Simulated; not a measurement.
# Al2HgSe4, a composed functional: a self-consistent calculation at fixed positions

Program: an electronic-structure code (development build), plane waves with its own PAW datasets. The cell is a known structure type with other elements put in, then strained and with its atoms displaced. It was generated, and needn't be a real material.

## Input

Lengths are in Å, energies in eV and positions fractional. Keys for the starting density, mixing and convergence are left out.

```yaml
crystal:
  lattice:
    - [-0.128175, 5.778846, -0.021042]
    - [5.897637, -0.128175, -0.01411]
    - [2.897921, 2.845005, -5.580268]
  atoms:
    - { symbol: Al, position: [0.484647, 0.508033, 0.016501] }
    - { symbol: Hg, position: [0.983504, 0.980628, 0.002997] }
    - { symbol: Al, position: [0.786321, 0.250546, 0.488495] }
    - { symbol: Se, position: [0.368757, 0.419545, 0.731546] }
    - { symbol: Se, position: [0.594096, 0.107469, 0.281557] }
    - { symbol: Se, position: [0.875747, 0.844691, 0.716364] }
    - { symbol: Se, position: [0.127507, 0.613348, 0.299694] }
kpoints:
  mp_grid: { grid: [4, 4, 3], shift: [0.5, 0.5, 0.0] }
magnetization:
  spin_polarized: false
scf:
  occupations: { method: fermi_dirac }
  lower_state_search: "off"
hamiltonian:
  pseudopotentials: { kind: paw }
  xc: { exchange: rpw86, correlation: pbe }
basis:
  ecutwfc: 420
```

## Result

- Free energy: -37006.0551 eV per cell, -5286.5793 eV per atom (its zero depends on the PAW datasets)
- Energy extrapolated to zero smearing: -37006.0550 eV per cell
- Valence electrons: 90
- k-points at the start of the run: 24
- Spin: not polarised

Electrons near each atom are the smooth valence density's integral over a sphere (radii in Å: Al 1.40, Hg 1.40, Se 1.40). The spheres may overlap, only waves up to 11 Å⁻¹ are summed, and the values aren't ionic charges.

| Atom | Electrons |
|---|---|
| Al 1 | 2.03 |
| Hg 2 | 18.56 |
| Al 3 | 2.06 |
| Se 4 | 14.93 |
| Se 5 | 15.00 |
| Se 6 | 15.06 |
| Se 7 | 15.07 |

Long-wave Fourier components of the smooth valence density, as its integral over the cell times exp(-iG·r), in electrons:

| h k l | d, Å | Re | Im |
|---|---|---|---|
| 0 0 1 | 5.562 | 5.42 | -0.02 |
| 0 1 1 | 5.218 | 11.4 | -4.27 |
| 0 1 0 | 5.197 | 11.0 | 5.66 |
| 1 0 1 | 5.141 | 11.9 | 2.91 |
| 1 0 0 | 5.110 | 13.9 | 0.43 |
| 1 -1 0 | 4.218 | 14.6 | 1.77 |
| 1 1 1 | 4.037 | 15.4 | -1.97 |
| 1 -1 1 | 3.364 | 15.8 | 44.1 |
| 1 -1 -1 | 3.358 | 18.5 | -44.8 |
| 1 1 2 | 3.280 | 13.6 | -39.9 |
| 1 1 0 | 3.254 | 10.7 | 47.6 |
| 0 1 2 | 3.146 | 16.1 | -3.86 |
| 0 1 -1 | 3.132 | 16.6 | 4.08 |
| 1 0 2 | 3.131 | 18.4 | 2.33 |

This state isn't known to be the ground state.
